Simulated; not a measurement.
# ZrN, a composed functional: a self-consistent calculation at fixed positions

Program: an electronic-structure code (development build), plane waves with its own PAW datasets. The cell is a known structure type with other elements put in, then strained and with its atoms displaced. It was generated, and needn't be a real material.

## Input

Lengths are in Å, energies in eV and positions fractional. Keys for the starting density, mixing and convergence are left out.

```yaml
crystal:
  lattice:
    - [0.058463, 2.310738, 2.27364]
    - [2.155272, 0.086065, 2.246038]
    - [2.124723, 2.252586, 0.116615]
  atoms:
    - { symbol: Zr, position: [0.972979, 0.047093, 0.000429] }
    - { symbol: "N", position: [0.478429, 0.46527, 0.488254] }
kpoints:
  mp_grid: { grid: [4, 4, 5], shift: [0, 0, 0] }
magnetization:
  spin_polarized: false
scf:
  occupations: { method: cold, width: 0.0734 }
hamiltonian:
  pseudopotentials: { kind: paw }
  xc: { preset: r2scan0, exx: 0.306 }
basis:
  ecutwfc: 500
```

## Result

The hybrid ran on the mesh above. Its free energy and density were then corrected to a 7×7×7 mesh, by adding the change that an r2SCAN run showed between the two meshes.

- Free energy: -4581.2289 eV per cell, -2290.6145 eV per atom (its zero depends on the PAW datasets)
- Valence electrons: 17
- k-points at the start of the run: 42
- Spin: not polarised

Electrons near each atom are the smooth valence density's integral over a sphere (radii in Å: Zr 1.40, N 1.02). The spheres may overlap, only waves up to 11 Å⁻¹ are summed, and the values aren't ionic charges.

| Atom | Electrons |
|---|---|
| Zr 1 | 10.97 |
| N 2 | 5.33 |

Long-wave Fourier components of the smooth valence density, as its integral over the cell times exp(-iG·r), in electrons:

| h k l | d, Å | Re | Im |
|---|---|---|---|
| 1 1 1 | 2.618 | 2.16 | -1.95 |
| 1 0 0 | 2.524 | 1.72 | 0.40 |
| 0 1 0 | 2.489 | 1.59 | -2.01 |
| 0 0 1 | 2.441 | 1.65 | -0.22 |
| 1 0 1 | 2.235 | 6.39 | 1.18 |
| 1 1 0 | 2.197 | 6.12 | 0.40 |
| 0 1 1 | 2.109 | 5.58 | -0.32 |
| 2 1 1 | 1.620 | 2.97 | 0.83 |
| 1 2 1 | 1.553 | 2.36 | 0.13 |
| 1 1 2 | 1.542 | 2.53 | 0.41 |
| 1 -1 0 | 1.526 | 2.44 | 0.52 |
| 0 1 -1 | 1.518 | 2.52 | -0.24 |
| 1 0 -1 | 1.492 | 2.33 | 0.26 |
| 2 1 2 | 1.373 | 0.35 | -0.43 |

This state isn't known to be the ground state.
